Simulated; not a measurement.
# HgAu2I4, r2SCAN with spin-orbit coupling: a self-consistent calculation at fixed positions

Program: an electronic-structure code (development build), plane waves with its own PAW datasets. The cell is a known structure type with other elements put in, then strained and with its atoms displaced. It was generated, and needn't be a real material.

## Input

Lengths are in Å, energies in eV and positions fractional. Keys for the starting density, mixing and convergence are left out.

```yaml
crystal:
  lattice:
    - [6.014481, -0.00605, -0.001965]
    - [-0.00605, 5.975292, 0.005334]
    - [-0.001983, 0.005382, 6.026245]
  atoms:
    - { symbol: Hg, position: [0.013022, 0.017148, 0.991964] }
    - { symbol: Au, position: [0.992794, 0.497967, 0.491066] }
    - { symbol: Au, position: [0.49896, 0.992795, 0.486817] }
    - { symbol: I, position: [0.238604, 0.236313, 0.282549] }
    - { symbol: I, position: [0.253067, 0.748833, 0.737705] }
    - { symbol: I, position: [0.725992, 0.751165, 0.271188] }
    - { symbol: I, position: [0.727019, 0.264926, 0.722932] }
kpoints:
  mp_grid: { grid: [3, 3, 3], shift: [0.0, 0.5, 0.0] }
magnetization:
  noncollinear: true
  spin_orbit: true
scf:
  occupations: { method: fermi_dirac }
hamiltonian:
  pseudopotentials: { kind: paw_fr }
  xc: r2scan
basis:
  ecutwfc: 500
```

## Result

- Free energy: -70141.9400 eV per cell, -10020.2771 eV per atom (its zero depends on the PAW datasets)
- Energy extrapolated to zero smearing: -70141.9395 eV per cell
- Valence electrons: 126
- k-points at the start of the run: 14
- Spin: spinor wavefunctions, with every site's spin moment under 0.01 μB

Electrons near each atom are the smooth valence density's integral over a sphere (radii in Å: Hg 1.40, Au 1.40, I 1.40). The spheres may overlap, only waves up to 11 Å⁻¹ are summed, and the values aren't ionic charges.

| Atom | Electrons |
|---|---|
| Hg 1 | 18.72 |
| Au 2 | 18.18 |
| Au 3 | 18.36 |
| I 4 | 15.38 |
| I 5 | 15.25 |
| I 6 | 15.34 |
| I 7 | 15.26 |

Long-wave Fourier components of the smooth valence density, as its integral over the cell times exp(-iG·r), in electrons:

| h k l | d, Å | Re | Im |
|---|---|---|---|
| 0 0 1 | 6.026 | -24.2 | -1.27 |
| 1 0 0 | 6.014 | 13.9 | -1.02 |
| 0 1 0 | 5.975 | 17.2 | -1.20 |
| 1 0 -1 | 4.258 | 15.3 | -2.23 |
| 1 0 1 | 4.256 | 16.1 | -1.96 |
| 0 1 1 | 4.247 | 15.4 | -2.14 |
| 1 -1 0 | 4.243 | -13.7 | -0.34 |
| 0 1 -1 | 4.239 | 15.1 | 1.95 |
| 1 1 0 | 4.235 | -13.8 | -7.85 |
| 1 -1 -1 | 3.472 | 35.2 | 42.2 |
| 1 -1 1 | 3.467 | 43.0 | -41.1 |
| 1 1 1 | 3.466 | 37.1 | 46.2 |
| 1 1 -1 | 3.463 | 44.5 | -47.5 |
| 0 0 2 | 3.013 | -2.89 | 6.31 |

This state isn't known to be the ground state.
